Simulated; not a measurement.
# Zn2Na2Li2, PBE: a self-consistent calculation at fixed positions

Program: an electronic-structure code (development build), plane waves with its own PAW datasets. The cell is a known structure type with other elements put in, then strained and with its atoms displaced. It was generated, and needn't be a real material.

## Input

Lengths are in Å, energies in eV and positions fractional. Keys for the starting density, mixing and convergence are left out.

```yaml
crystal:
  lattice:
    - [3.99044, 0.01178, 0.021631]
    - [0.01178, 4.19156, 0.003899]
    - [0.03649, 0.006578, 6.750655]
  atoms:
    - { symbol: Zn, position: [0.765826, 0.252961, 0.505903] }
    - { symbol: Zn, position: [0.2528, 0.748811, 0.508036] }
    - { symbol: Na, position: [0.256948, 0.247755, 0.156917] }
    - { symbol: Na, position: [0.744692, 0.751631, 0.841287] }
    - { symbol: Li, position: [0.248062, 0.247784, 0.721941] }
    - { symbol: Li, position: [0.759373, 0.759745, 0.27523] }
kpoints:
  mp_grid: { grid: [5, 4, 3], shift: [0.5, 0.0, 0.0] }
magnetization:
  spin_polarized: false
scf:
  occupations: { method: fermi_dirac }
  lower_state_search: "off"
hamiltonian:
  pseudopotentials: { kind: paw }
  xc: pbe
basis:
  ecutwfc: 420
```

## Result

- Free energy: -10019.8066 eV per cell, -1669.9678 eV per atom (its zero depends on the PAW datasets)
- Energy extrapolated to zero smearing: -10019.7613 eV per cell
- Valence electrons: 48
- k-points at the start of the run: 31
- Spin: not polarised

Electrons near each atom are the smooth valence density's integral over a sphere (radii in Å: Zn 1.40, Na 1.40, Li 1.40). The spheres may overlap, only waves up to 11 Å⁻¹ are summed, and the values aren't ionic charges.

| Atom | Electrons |
|---|---|
| Zn 1 | 11.16 |
| Zn 2 | 11.16 |
| Na 3 | 8.34 |
| Na 4 | 8.36 |
| Li 5 | 2.88 |
| Li 6 | 2.81 |

Long-wave Fourier components of the smooth valence density, as its integral over the cell times exp(-iG·r), in electrons:

| h k l | d, Å | Re | Im |
|---|---|---|---|
| 0 0 1 | 6.750 | -14.0 | 1.02 |
| 0 1 0 | 4.191 | 0.09 | -0.01 |
| 1 0 0 | 3.990 | 0.39 | -0.05 |
| 0 1 1 | 3.564 | -7.74 | -0.15 |
| 0 1 -1 | 3.558 | 8.35 | 0.10 |
| 1 0 1 | 3.451 | -8.80 | 0.01 |
| 1 0 -1 | 3.419 | 6.66 | 0.02 |
| 0 0 2 | 3.375 | 8.52 | -1.70 |
| 1 1 0 | 2.898 | -0.18 | -0.85 |
| 1 -1 0 | 2.882 | 0.17 | 0.78 |
| 1 1 1 | 2.672 | -21.3 | 1.64 |
| 1 -1 1 | 2.657 | 21.2 | -1.53 |
| 1 1 -1 | 2.655 | -22.3 | 0.35 |
| 1 -1 -1 | 2.644 | 22.3 | -0.23 |

This state isn't known to be the ground state.
